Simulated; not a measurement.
# B2O6Li2Cd2, r2SCAN: a self-consistent calculation at fixed positions

Program: an electronic-structure code (development build), plane waves with its own PAW datasets. The cell is a known structure type with other elements put in, at an estimated volume, with no exact symmetry. It was generated, and needn't be a real material.

## Input

Lengths are in Å, energies in eV and positions fractional. Keys for the starting density, mixing and convergence are left out.

```yaml
crystal:
  lattice:
    - [2.03653848, 3.83254434, 2.70840933]
    - [6.33381527, -0.07699873, 0.06782055]
    - [-0.09408554, 0.06724107, -5.28518921]
  atoms:
    - { symbol: B, position: [0.195723, 0.746871, 0.930936] }
    - { symbol: B, position: [0.802418, 0.264866, 0.067204] }
    - { symbol: O, position: [0.376542, 0.818314, 0.86081] }
    - { symbol: O, position: [0.620949, 0.18812, 0.155613] }
    - { symbol: O, position: [0.267551, 0.712364, 0.216766] }
    - { symbol: O, position: [0.729774, 0.302987, 0.774946] }
    - { symbol: Li, position: [0.444248, 0.323485, 0.359931] }
    - { symbol: Li, position: [0.561418, 0.677032, 0.607368] }
    - { symbol: Cd, position: [0.152095, 0.254372, 0.747371] }
    - { symbol: Cd, position: [0.845919, 0.768651, 0.263023] }
    - { symbol: O, position: [0.027824, 0.324776, 0.278429] }
    - { symbol: O, position: [0.963474, 0.685871, 0.717463] }
kpoints:
  mp_grid: { grid: [5, 3, 4], shift: [0.5, 0.0, 0.0] }
magnetization:
  spin_polarized: false
scf:
  occupations: { method: fermi_dirac }
  lower_state_search: "off"
hamiltonian:
  pseudopotentials: { kind: paw }
  xc: r2scan
basis:
  ecutwfc: 500
```

## Result

- Free energy: -20680.5491 eV per cell, -1723.3791 eV per atom (its zero depends on the PAW datasets)
- Energy extrapolated to zero smearing: -20680.5491 eV per cell
- Valence electrons: 88
- k-points at the start of the run: 31
- Spin: not polarised

Electrons near each atom are the smooth valence density's integral over a sphere (radii in Å: B 1.15, O 0.95, Li 1.40, Cd 1.40). The spheres may overlap, only waves up to 11 Å⁻¹ are summed, and the values aren't ionic charges.

| Atom | Electrons |
|---|---|
| B 1 | 5.66 |
| B 2 | 5.32 |
| O 3 | 5.90 |
| O 4 | 5.87 |
| O 5 | 5.94 |
| O 6 | 5.90 |
| Li 7 | 4.14 |
| Li 8 | 4.10 |
| Cd 9 | 18.78 |
| Cd 10 | 18.77 |
| O 11 | 5.96 |
| O 12 | 5.96 |

Long-wave Fourier components of the smooth valence density, as its integral over the cell times exp(-iG·r), in electrons:

| h k l | d, Å | Re | Im |
|---|---|---|---|
| 0 1 0 | 5.665 | -4.35 | 0.14 |
| 0 0 1 | 4.373 | 4.82 | -0.57 |
| 1 0 -1 | 4.370 | -23.8 | -2.38 |
| 1 1 0 | 4.200 | -13.8 | 1.13 |
| 1 1 -1 | 4.032 | -13.8 | 0.45 |
| 0 1 1 | 3.925 | 23.6 | -2.97 |
| 1 0 0 | 3.890 | 16.2 | 0.37 |
| 0 1 -1 | 3.132 | -14.3 | 1.24 |
| 1 -1 -1 | 3.078 | -5.11 | 0.68 |
| 1 2 0 | 3.020 | -14.1 | 2.64 |
| 0 2 0 | 2.833 | -48.9 | 5.21 |
| 1 2 -1 | 2.742 | 9.05 | -0.63 |
| 1 -1 0 | 2.694 | 4.26 | 0.76 |
| 0 2 1 | 2.674 | -1.33 | 0.65 |

This state isn't known to be the ground state.
